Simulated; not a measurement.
# Tb2As4Cu2, PBE: a self-consistent calculation at fixed positions

Program: an electronic-structure code (development build), plane waves with its own PAW datasets. The cell is strained, with displaced atoms. It was generated, and needn't be a real material.

## Input

Lengths are in Å, energies in eV and positions fractional. Keys for the starting density, mixing and convergence are left out.

```yaml
crystal:
  lattice:
    - [3.884678, 0.037299, 0.053061]
    - [0.037299, 3.848265, -0.006156]
    - [0.134671, -0.015626, 9.777102]
  atoms:
    - { symbol: Tb, position: [0.2753, 0.236819, 0.238716] }
    - { symbol: Tb, position: [0.732376, 0.721966, 0.755873] }
    - { symbol: As, position: [0.75468, 0.240944, 0.001478] }
    - { symbol: As, position: [0.26147, 0.747792, 0.994266] }
    - { symbol: As, position: [0.754616, 0.77054, 0.343541] }
    - { symbol: As, position: [0.260036, 0.234353, 0.65864] }
    - { symbol: Cu, position: [0.739801, 0.24344, 0.506697] }
    - { symbol: Cu, position: [0.277198, 0.743069, 0.496083] }
kpoints:
  mp_grid: { grid: [5, 5, 2], shift: [0.0, 0.5, 0.0] }
magnetization:
  spin_polarized: false
scf:
  occupations: { method: fermi_dirac }
  lower_state_search: "off"
hamiltonian:
  pseudopotentials: { kind: paw }
  xc: pbe
basis:
  ecutwfc: 420
```

## Result

- Free energy: -52558.3395 eV per cell, -6569.7924 eV per atom (its zero depends on the PAW datasets)
- Energy extrapolated to zero smearing: -52557.5588 eV per cell
- Valence electrons: 136
- k-points at the start of the run: 26
- Spin: not polarised

Electrons near each atom are the smooth valence density's integral over a sphere (radii in Å: Tb 1.40, As 1.40, Cu 1.40). The spheres may overlap, only waves up to 11 Å⁻¹ are summed, and the values aren't ionic charges.

| Atom | Electrons |
|---|---|
| Tb 1 | 16.95 |
| Tb 2 | 16.98 |
| As 3 | 14.05 |
| As 4 | 14.05 |
| As 5 | 14.35 |
| As 6 | 14.37 |
| Cu 7 | 18.83 |
| Cu 8 | 18.82 |

Long-wave Fourier components of the smooth valence density, as its integral over the cell times exp(-iG·r), in electrons:

| h k l | d, Å | Re | Im |
|---|---|---|---|
| 0 0 1 | 9.774 | -22.0 | 0.85 |
| 0 0 2 | 4.887 | 18.6 | -0.82 |
| 1 0 0 | 3.883 | -8.39 | 0.34 |
| 0 1 0 | 3.848 | 1.82 | -0.18 |
| 1 0 1 | 3.643 | -4.71 | -1.00 |
| 0 1 -1 | 3.585 | 5.96 | 3.11 |
| 0 1 1 | 3.576 | -7.73 | -4.21 |
| 1 0 -1 | 3.575 | 11.0 | -0.48 |
| 0 0 3 | 3.258 | 7.91 | 0.99 |
| 1 0 2 | 3.082 | -19.0 | 1.21 |
| 0 1 -2 | 3.029 | 24.4 | 0.43 |
| 0 1 2 | 3.018 | -23.2 | 0.26 |
| 1 0 -2 | 3.000 | 17.5 | -0.63 |
| 1 1 0 | 2.760 | 6.66 | -1.69 |

This state isn't known to be the ground state.
